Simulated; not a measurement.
# Al9N8C, r2SCAN: a self-consistent calculation at fixed positions

Program: an electronic-structure code (development build), plane waves with its own PAW datasets. The cell is a slab in vacuum. It was generated, and needn't be a real material.

## Input

Lengths are in Å, energies in eV and positions fractional. Keys for the starting density, mixing and convergence are left out.

```yaml
crystal:
  lattice:
    - [9.32852247, 0.0, 0.0]
    - [-4.66426124, 8.07873744, 0.0]
    - [0.0, 0.0, 12.0]
  atoms:
    - { symbol: Al, position: [0.999893608, 0.999946804, 0.5] }
    - { symbol: Al, position: [0.0, 0.333333333, 0.5] }
    - { symbol: Al, position: [0.0, 0.666666667, 0.5] }
    - { symbol: Al, position: [0.333333333, 0.0, 0.5] }
    - { symbol: Al, position: [0.333333333, 0.333333333, 0.5] }
    - { symbol: Al, position: [0.333333333, 0.666666667, 0.5] }
    - { symbol: Al, position: [0.666719863, 0.999946804, 0.5] }
    - { symbol: Al, position: [0.666666667, 0.333333333, 0.5] }
    - { symbol: Al, position: [0.666719863, 0.666773059, 0.5] }
    - { symbol: "N", position: [0.111111111, 0.222222222, 0.5] }
    - { symbol: "N", position: [0.111111111, 0.555555556, 0.5] }
    - { symbol: "N", position: [0.111111111, 0.888888889, 0.5] }
    - { symbol: "N", position: [0.444444444, 0.222222222, 0.5] }
    - { symbol: "N", position: [0.444444444, 0.555555556, 0.5] }
    - { symbol: "N", position: [0.444444444, 0.888888889, 0.5] }
    - { symbol: "N", position: [0.777777778, 0.222222222, 0.5] }
    - { symbol: "N", position: [0.777777778, 0.555555556, 0.5] }
    - { symbol: C, position: [0.777777778, 0.888888889, 0.5] }
kpoints:
  mp_grid: { grid: [3, 3, 1], shift: [0.0, 0.0, 0.0] }
magnetization:
  spin_polarized: true
  initial_magnetization: 1.0
scf:
  occupations: { method: fermi_dirac }
hamiltonian:
  pseudopotentials: { kind: paw }
  xc: r2scan
basis:
  ecutwfc: 500
```

## Result

- Free energy: -8207.8343 eV per cell, -455.9908 eV per atom (its zero depends on the PAW datasets)
- Energy extrapolated to zero smearing: -8207.8333 eV per cell
- Valence electrons: 71
- k-points at the start of the run: 3
- Spin: collinear
- Total spin moment of the cell: about -1.0 μB

Electrons near each atom are the smooth valence density's integral over a sphere (radii in Å: Al 1.40, N 1.02, C 1.06). The spheres may overlap, only waves up to 11 Å⁻¹ are summed, and the values aren't ionic charges. The spin moments are the program's own, from other spheres that don't overlap.

| Atom | Electrons | Spin moment, μB |
|---|---|---|
| Al 1 | 3.47 | 0.00 |
| Al 2 | 3.45 | 0.00 |
| Al 3 | 3.45 | 0.00 |
| Al 4 | 3.46 | 0.00 |
| Al 5 | 3.46 | 0.00 |
| Al 6 | 3.45 | 0.00 |
| Al 7 | 3.47 | 0.00 |
| Al 8 | 3.46 | 0.00 |
| Al 9 | 3.47 | 0.00 |
| N 10 | 5.16 | -0.02 |
| N 11 | 5.16 | -0.01 |
| N 12 | 5.16 | -0.02 |
| N 13 | 5.16 | -0.01 |
| N 14 | 5.16 | -0.02 |
| N 15 | 5.16 | -0.02 |
| N 16 | 5.16 | -0.02 |
| N 17 | 5.16 | -0.02 |
| C 18 | 4.10 | -0.33 |

Long-wave Fourier components of the smooth valence density, as its integral over the cell times exp(-iG·r), in electrons:

| h k l | d, Å | Re | Im |
|---|---|---|---|
| 0 0 1 | 12.000 | -67.6 | 0.00 |
| 0 1 0 | 8.079 | -0.80 | -0.67 |
| 1 0 0 | 8.079 | -0.18 | -1.03 |
| 1 -1 0 | 8.079 | -0.80 | -0.67 |
| 0 1 1 | 6.702 | 0.79 | 0.66 |
| 0 1 -1 | 6.702 | 0.79 | 0.66 |
| 1 0 1 | 6.702 | 0.18 | 1.01 |
| 1 0 -1 | 6.702 | 0.18 | 1.01 |
| 1 -1 1 | 6.702 | 0.79 | 0.66 |
| 1 -1 -1 | 6.702 | 0.79 | 0.66 |
| 0 0 2 | 6.000 | 58.9 | 0.00 |
| 0 1 2 | 4.817 | -0.75 | -0.63 |
| 0 1 -2 | 4.817 | -0.75 | -0.63 |
| 1 0 2 | 4.817 | -0.17 | -0.96 |

This state isn't known to be the ground state.
